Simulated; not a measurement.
# Co2VGa, r2SCAN with spin-orbit coupling: a self-consistent calculation at fixed positions

Program: an electronic-structure code (development build), plane waves with its own PAW datasets. The cell is strained, with displaced atoms. It was generated, and needn't be a real material.

## Input

Lengths are in Å, energies in eV and positions fractional. Keys for the starting density, mixing and convergence are left out.

```yaml
crystal:
  lattice:
    - [0.011683, 2.752107, 2.736569]
    - [2.936416, -0.111325, 2.859577]
    - [2.881725, 2.820423, -0.056634]
  atoms:
    - { symbol: Co, position: [0.183824, 0.367045, 0.190866] }
    - { symbol: Co, position: [0.74786, 0.7249, 0.733419] }
    - { symbol: V, position: [0.507787, 0.567498, 0.420942] }
    - { symbol: Ga, position: [0.012618, 0.001606, 0.052758] }
kpoints:
  mp_grid: { grid: [6, 5, 5], shift: [0.0, 0.5, 0.5] }
magnetization:
  noncollinear: true
  spin_orbit: true
scf:
  occupations: { method: fermi_dirac }
hamiltonian:
  pseudopotentials: { kind: paw_fr }
  xc: r2scan
basis:
  ecutwfc: 500
```

## Result

- Free energy: -16963.7463 eV per cell, -4240.9366 eV per atom (its zero depends on the PAW datasets)
- Energy extrapolated to zero smearing: -16963.6860 eV per cell
- Valence electrons: 60
- k-points at the start of the run: 76
- Spin: spinor wavefunctions, with every site's spin moment under 0.01 μB

Electrons near each atom are the smooth valence density's integral over a sphere (radii in Å: Co 1.39, V 1.40, Ga 1.40). The spheres may overlap, only waves up to 11 Å⁻¹ are summed, and the values aren't ionic charges.

| Atom | Electrons |
|---|---|
| Co 1 | 17.36 |
| Co 2 | 17.28 |
| V 3 | 12.75 |
| Ga 4 | 12.81 |

Long-wave Fourier components of the smooth valence density, as the integral over the cell of the density times exp(-iG·r), in electrons:

| h k l | d, Å | Re | Im |
|---|---|---|---|
| 0 1 0 | 3.410 | -9.74 | 7.00 |
| 0 0 1 | 3.326 | 4.71 | -6.59 |
| 1 1 1 | 3.235 | 2.78 | -3.61 |
| 1 0 0 | 3.217 | 5.85 | 0.80 |
| 0 1 1 | 2.902 | -7.10 | -1.20 |
| 1 0 1 | 2.837 | -5.58 | -10.3 |
| 1 1 0 | 2.822 | -7.88 | -2.68 |
| 0 1 -1 | 2.067 | 24.5 | -10.7 |
| 1 2 1 | 2.046 | 28.1 | -7.26 |
| 1 -1 0 | 2.043 | 26.0 | 9.13 |
| 1 1 2 | 2.015 | 27.6 | 5.58 |
| 1 0 -1 | 2.001 | 30.5 | -1.61 |
| 2 1 1 | 1.940 | 28.5 | 3.48 |
| 0 2 1 | 1.771 | 12.4 | -4.41 |

A later search on this cell and these settings reached a state 38 meV per atom lower, so the state above isn't the ground state.
